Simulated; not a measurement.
# AgCuS2, B3LYP: a self-consistent calculation at fixed positions

Program: an electronic-structure code (development build), plane waves with its own PAW datasets. The cell is a known structure type with other elements put in, at an estimated volume. It was generated, and needn't be a real material.

## Input

Lengths are in Å, energies in eV and positions fractional. Keys for the starting density, mixing and convergence are left out.

```yaml
crystal:
  lattice:
    - [1.730989, 2.998154, 0.0]
    - [-1.730989, 2.998154, 0.0]
    - [0.0, -1.99877, 6.757857]
  atoms:
    - { symbol: Ag, position: [0.156, 0.156, 0.468], spin: 0.0 }
    - { symbol: Cu, position: [0.0, 0.0, 0.0], spin: 1.0 }
    - { symbol: S, position: [0.2713, 0.2713, 0.8139], spin: 0.0 }
    - { symbol: S, position: [0.7341, 0.7341, 0.2023], spin: 0.0 }
kpoints:
  mp_grid: { grid: [4, 4, 2], shift: [0, 0, 0] }
magnetization:
  spin_polarized: true
scf:
  occupations: { method: fermi_dirac }
hamiltonian:
  pseudopotentials: { kind: paw }
  xc: b3lyp
basis:
  ecutwfc: 420
```

## Result

The hybrid ran on the mesh above. Its free energy and density were then corrected to a 6×6×3 mesh, by adding the change that a BLYP run showed between the two meshes.

- Free energy: -16049.1129 eV per cell, -4012.2782 eV per atom (its zero depends on the PAW datasets)
- Valence electrons: 50
- k-points at the start of the run: 14
- Spin: collinear
- Total spin moment of the cell: about 0.5 μB

Electrons near each atom are the smooth valence density's integral over a sphere (radii in Å: Ag 1.40, Cu 1.40, S 1.32). The spheres may overlap, only waves up to 11 Å⁻¹ are summed, and the values aren't ionic charges. The spin moments are the program's own, from other spheres that don't overlap.

| Atom | Electrons | Spin moment, μB |
|---|---|---|
| Ag 1 | 18.06 | 0.04 |
| Cu 2 | 18.71 | 0.18 |
| S 3 | 5.38 | 0.10 |
| S 4 | 5.34 | 0.11 |

Long-wave Fourier components of the smooth valence density, as its integral over the cell times exp(-iG·r), in electrons:

| h k l | d, Å | Re | Im |
|---|---|---|---|
| 0 0 1 | 6.758 | 4.36 | -3.62 |
| 0 0 2 | 3.379 | 23.1 | 5.82 |
| 0 1 0 | 2.966 | 20.9 | -10.4 |
| 1 0 0 | 2.966 | 20.9 | -10.4 |
| 1 1 -1 | 2.966 | 20.9 | 10.4 |
| 0 1 -1 | 2.875 | 4.89 | 11.2 |
| 1 1 0 | 2.875 | 4.90 | -11.2 |
| 1 0 -1 | 2.875 | 4.89 | 11.2 |
| 1 1 -2 | 2.580 | 8.96 | -7.65 |
| 0 1 1 | 2.580 | 8.94 | 7.65 |
| 1 0 1 | 2.580 | 8.94 | 7.65 |
| 0 1 -2 | 2.411 | 13.2 | -10.5 |
| 1 0 -2 | 2.411 | 13.2 | -10.5 |
| 1 1 1 | 2.411 | 13.2 | 10.5 |

This state isn't known to be the ground state.
